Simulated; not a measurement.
# AuEu3S6, r2SCAN: a self-consistent calculation at fixed positions

Program: an electronic-structure code (development build), plane waves with its own PAW datasets. The cell is a slab in vacuum. It was generated, and needn't be a real material.

## Input

Lengths are in Å, energies in eV and positions fractional. Keys for the starting density, mixing and convergence are left out.

```yaml
crystal:
  lattice:
    - [4.067656, 0.0, 0.0]
    - [-1.768457, -7.565785, 0.0]
    - [0.0, 0.0, 15.320073]
  atoms:
    - { symbol: Au, position: [0.996713, 0.988907, 0.041133] }
    - { symbol: Eu, position: [0.374205, 0.22755, 0.234016] }
    - { symbol: Eu, position: [0.581126, 0.756562, 0.24537] }
    - { symbol: S, position: [0.145925, 0.881329, 0.162638] }
    - { symbol: S, position: [0.816345, 0.106333, 0.319459] }
    - { symbol: S, position: [0.46015, 0.46605, 0.338755] }
    - { symbol: S, position: [0.509403, 0.516867, 0.142663] }
    - { symbol: S, position: [0.098372, 0.778884, 0.357485] }
    - { symbol: S, position: [0.859032, 0.196945, 0.12377] }
    - { symbol: Eu, position: [0.986312, 0.493707, 0.038377] }
kpoints:
  mp_grid: { grid: [5, 3, 1], shift: [0.0, 0.0, 0.0] }
magnetization:
  spin_polarized: false
scf:
  occupations: { method: fermi_dirac }
hamiltonian:
  pseudopotentials: { kind: paw }
  xc: r2scan
basis:
  ecutwfc: 500
```

## Result

- Free energy: -44923.9655 eV per cell, -4492.3965 eV per atom (its zero depends on the PAW datasets)
- Energy extrapolated to zero smearing: -44923.8078 eV per cell
- Valence electrons: 106
- k-points at the start of the run: 8
- Spin: not polarised

Electrons near each atom are the smooth valence density's integral over a sphere (radii in Å: Au 1.40, Eu 1.40, S 1.32). The spheres may overlap, only waves up to 11 Å⁻¹ are summed, and the values aren't ionic charges.

| Atom | Electrons |
|---|---|
| Au 1 | 18.06 |
| Eu 2 | 15.05 |
| Eu 3 | 15.04 |
| S 4 | 5.69 |
| S 5 | 5.31 |
| S 6 | 5.28 |
| S 7 | 5.69 |
| S 8 | 5.10 |
| S 9 | 5.68 |
| Eu 10 | 14.85 |

Long-wave Fourier components of the smooth valence density, as its integral over the cell times exp(-iG·r), in electrons:

| h k l | d, Å | Re | Im |
|---|---|---|---|
| 0 0 1 | 15.320 | 37.5 | -70.1 |
| 0 0 2 | 7.660 | -11.8 | -21.0 |
| 0 1 0 | 7.566 | 5.58 | 0.70 |
| 0 1 1 | 6.784 | 3.44 | -6.84 |
| 0 1 -1 | 6.784 | 2.56 | 0.94 |
| 0 1 2 | 5.383 | -5.56 | -2.50 |
| 0 1 -2 | 5.383 | 2.64 | 2.11 |
| 0 0 3 | 5.107 | 17.3 | -1.07 |
| 0 1 3 | 4.233 | -0.05 | 4.42 |
| 0 1 -3 | 4.233 | 0.78 | 0.93 |
| 1 0 0 | 3.961 | 9.01 | -0.78 |
| 1 -1 0 | 3.892 | 17.4 | -0.02 |
| 1 0 1 | 3.835 | 21.5 | 12.2 |
| 1 0 -1 | 3.835 | 25.3 | -9.04 |

This state isn't known to be the ground state.
